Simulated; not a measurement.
# BaF6Rh, LDA with spin-orbit coupling: a self-consistent calculation at fixed positions

Program: an electronic-structure code (development build), plane waves with its own PAW datasets. The cell is a known structure type with other elements put in, at an estimated volume. It was generated, and needn't be a real material.

## Input

Lengths are in Å, energies in eV and positions fractional. Keys for the starting density, mixing and convergence are left out.

```yaml
crystal:
  lattice:
    - [3.66174, 2.114105, 2.377532]
    - [-3.66174, 2.114105, 2.377532]
    - [0.0, -4.22821, 2.377532]
  atoms:
    - { symbol: Ba, position: [0.5, 0.5, 0.5] }
    - { symbol: F, position: [0.26, 0.897, 0.26] }
    - { symbol: F, position: [0.26, 0.26, 0.897] }
    - { symbol: F, position: [0.897, 0.26, 0.26] }
    - { symbol: F, position: [0.74, 0.103, 0.74] }
    - { symbol: F, position: [0.103, 0.74, 0.74] }
    - { symbol: F, position: [0.74, 0.74, 0.103] }
    - { symbol: Rh, position: [0.0, 0.0, 0.0], spin: 1, spin_axis: [0.75487, 0.43582, 0.49013] }
kpoints:
  mp_grid: { grid: [4, 4, 4], shift: [0.5, 0.5, 0.5] }
magnetization:
  noncollinear: true
  spin_orbit: true
scf:
  occupations: { method: fermi_dirac }
hamiltonian:
  pseudopotentials: { kind: paw_fr }
  xc: lda
basis:
  ecutwfc: 420
```

## Result

- Free energy: -16829.7955 eV per cell, -2103.7244 eV per atom (its zero depends on the PAW datasets)
- Energy extrapolated to zero smearing: -16829.7125 eV per cell
- Valence electrons: 69
- k-points at the start of the run: 32
- Spin: spinor wavefunctions
- Total spin moment of the cell: about (0.7, 0.4, 0.2) μB

Electrons near each atom are the smooth valence density's integral over a sphere (radii in Å: Ba 1.40, F 0.96, Rh 1.40). The spheres may overlap, only waves up to 11 Å⁻¹ are summed, and the values aren't ionic charges. The spin moments are the program's own, under a smooth weight round each atom that overlaps its neighbours', so an atom can show some of a neighbour's spin and they needn't add up to the total.

| Atom | Electrons | Spin moment (x, y, z), μB |
|---|---|---|
| Ba 1 | 7.29 | 0.00, 0.00, 0.00 |
| F 2 | 6.74 | 0.07, 0.04, 0.02 |
| F 3 | 6.74 | 0.07, 0.04, 0.02 |
| F 4 | 6.74 | 0.07, 0.04, 0.03 |
| F 5 | 6.74 | 0.07, 0.04, 0.02 |
| F 6 | 6.74 | 0.07, 0.04, 0.03 |
| F 7 | 6.74 | 0.07, 0.04, 0.02 |
| Rh 8 | 18.12 | 0.39, 0.22, 0.14 |

Long-wave Fourier components of the smooth valence density, as its integral over the cell times exp(-iG·r), in electrons:

| h k l | d, Å | Re | Im |
|---|---|---|---|
| 0 1 0 | 4.740 | 16.0 | 0.00 |
| 1 0 0 | 4.740 | 16.0 | 0.00 |
| 0 0 1 | 4.740 | 16.0 | 0.00 |
| 1 -1 0 | 3.662 | 12.9 | 0.00 |
| 0 1 -1 | 3.662 | 12.9 | 0.00 |
| 1 0 -1 | 3.662 | 12.9 | 0.00 |
| 0 1 1 | 3.109 | 15.5 | 0.00 |
| 1 0 1 | 3.109 | 15.5 | 0.00 |
| 1 1 0 | 3.109 | 15.5 | 0.00 |
| 1 -1 1 | 2.898 | 16.3 | 0.00 |
| 1 -1 -1 | 2.898 | 16.3 | 0.00 |
| 1 1 -1 | 2.898 | 16.3 | 0.00 |
| 1 1 1 | 2.377 | -18.0 | 0.00 |
| 0 2 0 | 2.370 | -5.64 | 0.00 |

This state isn't known to be the ground state.
